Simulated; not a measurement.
# Al2O4Cu2, r2SCAN +U: a self-consistent calculation at fixed positions

Program: an electronic-structure code (development build), plane waves with its own PAW datasets. The cell is strained, with displaced atoms. It was generated, and needn't be a real material.

## Input

Lengths are in Å, energies in eV and positions fractional. Keys for the starting density, mixing and convergence are left out.

```yaml
crystal:
  lattice:
    - [0.717522, -2.800637, 0.031532]
    - [0.679983, 0.221718, -4.962341]
    - [5.229098, 1.249571, 2.486524]
  atoms:
    - { symbol: Al, position: [0.536205, 0.989909, 0.484512] }
    - { symbol: Al, position: [0.001225, 0.510335, 0.50162] }
    - { symbol: O, position: [0.015258, 0.121524, 0.36395] }
    - { symbol: O, position: [0.520767, 0.640481, 0.36014] }
    - { symbol: O, position: [0.522662, 0.373728, 0.63262] }
    - { symbol: O, position: [0.001797, 0.857247, 0.605606] }
    - { symbol: Cu, position: [0.99083, 0.990161, 0.987992] }
    - { symbol: Cu, position: [0.479551, 0.510273, 0.996195] }
kpoints:
  mp_grid: { grid: [6, 4, 3], shift: [0.5, 0.0, 0.5] }
magnetization:
  spin_polarized: true
scf:
  occupations: { method: fermi_dirac, width: 0.0957 }
hamiltonian:
  pseudopotentials: { kind: paw }
  xc: r2scan
  hubbard:
    projectors: all-electron-ortho-atomic
    sites: [{ species: Cu, l: d, u_eff: 3.92 }]
basis:
  ecutwfc: 500
```

## Result

- Free energy: -16620.5899 eV per cell, -2077.5737 eV per atom (its zero depends on the PAW datasets)
- Energy extrapolated to zero smearing: -16620.5899 eV per cell
- Valence electrons: 68
- k-points at the start of the run: 36
- Spin: collinear, with every site's spin moment under 0.01 μB

Electrons near each atom are the smooth valence density's integral over a sphere (radii in Å: Al 1.40, O 0.95, Cu 1.40). The spheres may overlap, only waves up to 11 Å⁻¹ are summed, and the values aren't ionic charges.

| Atom | Electrons |
|---|---|
| Al 1 | 5.31 |
| Al 2 | 4.90 |
| O 3 | 5.92 |
| O 4 | 5.97 |
| O 5 | 5.91 |
| O 6 | 6.02 |
| Cu 7 | 18.24 |
| Cu 8 | 18.36 |

Long-wave Fourier components of the smooth valence density, as the integral over the cell of the density times exp(-iG·r), in electrons:

| h k l | d, Å | Re | Im |
|---|---|---|---|
| 0 0 1 | 5.675 | 15.7 | 0.61 |
| 0 1 0 | 4.803 | 0.06 | 3.16 |
| 0 1 -1 | 4.327 | -1.05 | 1.29 |
| 0 1 1 | 3.238 | 0.00 | 0.76 |
| 1 0 0 | 2.890 | 0.20 | -0.15 |
| 0 0 2 | 2.837 | 28.3 | 2.92 |
| 0 1 -2 | 2.822 | 1.18 | 0.44 |
| 1 0 1 | 2.591 | -0.84 | -1.14 |
| 1 0 -1 | 2.561 | -0.23 | -1.79 |
| 1 -1 0 | 2.493 | 36.9 | 1.36 |
| 0 2 -1 | 2.481 | 38.4 | -1.87 |
| 1 1 0 | 2.460 | 36.2 | 1.56 |
| 1 -1 1 | 2.431 | 26.9 | 3.66 |
| 0 2 0 | 2.401 | 24.5 | -0.08 |

This state isn't known to be the ground state.
